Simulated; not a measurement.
# Rb2NaCrF6, a composed functional: a self-consistent calculation at fixed positions

Program: an electronic-structure code (development build), plane waves with its own PAW datasets. The cell is strained, with displaced atoms. It was generated, and needn't be a real material.

## Input

Lengths are in Å, energies in eV and positions fractional. Keys for the starting density, mixing and convergence are left out.

```yaml
crystal:
  lattice:
    - [-0.056549, 4.138228, 4.144872]
    - [4.038328, 0.020155, 4.068169]
    - [4.121905, 4.145101, -0.063422]
  atoms:
    - { symbol: Rb, position: [0.248899, 0.247275, 0.246463] }
    - { symbol: Rb, position: [0.738729, 0.756381, 0.75047] }
    - { symbol: Na, position: [0.504772, 0.502078, 0.493868] }
    - { symbol: Cr, position: [0.005871, 0.004477, 0.996201] }
    - { symbol: F, position: [0.781016, 0.224315, 0.22821] }
    - { symbol: F, position: [0.227204, 0.768226, 0.233512] }
    - { symbol: F, position: [0.242065, 0.769357, 0.773256] }
    - { symbol: F, position: [0.759957, 0.227955, 0.766616] }
    - { symbol: F, position: [0.220081, 0.23978, 0.76055] }
    - { symbol: F, position: [0.774274, 0.755798, 0.246237] }
kpoints:
  mp_grid: { grid: [4, 4, 4], shift: [0.0, 0.5, 0.5] }
magnetization:
  spin_polarized: false
scf:
  occupations: { method: fermi_dirac }
  lower_state_search: "off"
hamiltonian:
  pseudopotentials: { kind: paw }
  xc: { exchange: { b88: 0.43, rpw86: 0.57 }, correlation: lda }
basis:
  ecutwfc: 420
```

## Result

- Free energy: -16538.4654 eV per cell, -1653.8465 eV per atom (its zero depends on the PAW datasets)
- Energy extrapolated to zero smearing: -16538.2614 eV per cell
- Valence electrons: 83
- k-points at the start of the run: 32
- Spin: not polarised

Electrons near each atom are the smooth valence density's integral over a sphere (radii in Å: Rb 1.40, Na 1.40, Cr 1.40, F 0.96). The spheres may overlap, only waves up to 11 Å⁻¹ are summed, and the values aren't ionic charges.

| Atom | Electrons |
|---|---|
| Rb 1 | 7.50 |
| Rb 2 | 7.50 |
| Na 3 | 8.57 |
| Cr 4 | 14.45 |
| F 5 | 6.77 |
| F 6 | 6.76 |
| F 7 | 6.76 |
| F 8 | 6.75 |
| F 9 | 6.77 |
| F 10 | 6.75 |

Long-wave Fourier components of the smooth valence density, as the integral over the cell of the density times exp(-iG·r), in electrons:

| h k l | d, Å | Re | Im |
|---|---|---|---|
| 0 0 1 | 4.823 | 7.66 | -0.05 |
| 1 0 0 | 4.812 | 8.43 | -0.19 |
| 1 1 1 | 4.725 | 8.92 | -0.43 |
| 0 1 0 | 4.694 | 8.12 | -0.14 |
| 1 1 0 | 4.136 | 19.5 | -1.73 |
| 1 0 1 | 4.131 | 19.4 | -2.14 |
| 0 1 1 | 4.106 | 19.8 | 0.03 |
| 1 0 -1 | 2.965 | 13.7 | -0.03 |
| 2 1 1 | 2.928 | 13.6 | -3.03 |
| 1 1 2 | 2.922 | 13.5 | 0.41 |
| 0 1 -1 | 2.918 | 13.2 | -1.24 |
| 1 -1 0 | 2.903 | 13.4 | 0.92 |
| 1 2 1 | 2.866 | 13.3 | 0.28 |
| 2 1 0 | 2.517 | 0.26 | -0.63 |

This state isn't known to be the ground state. Spin polarisation was switched off, and a magnetic state may lie much lower.
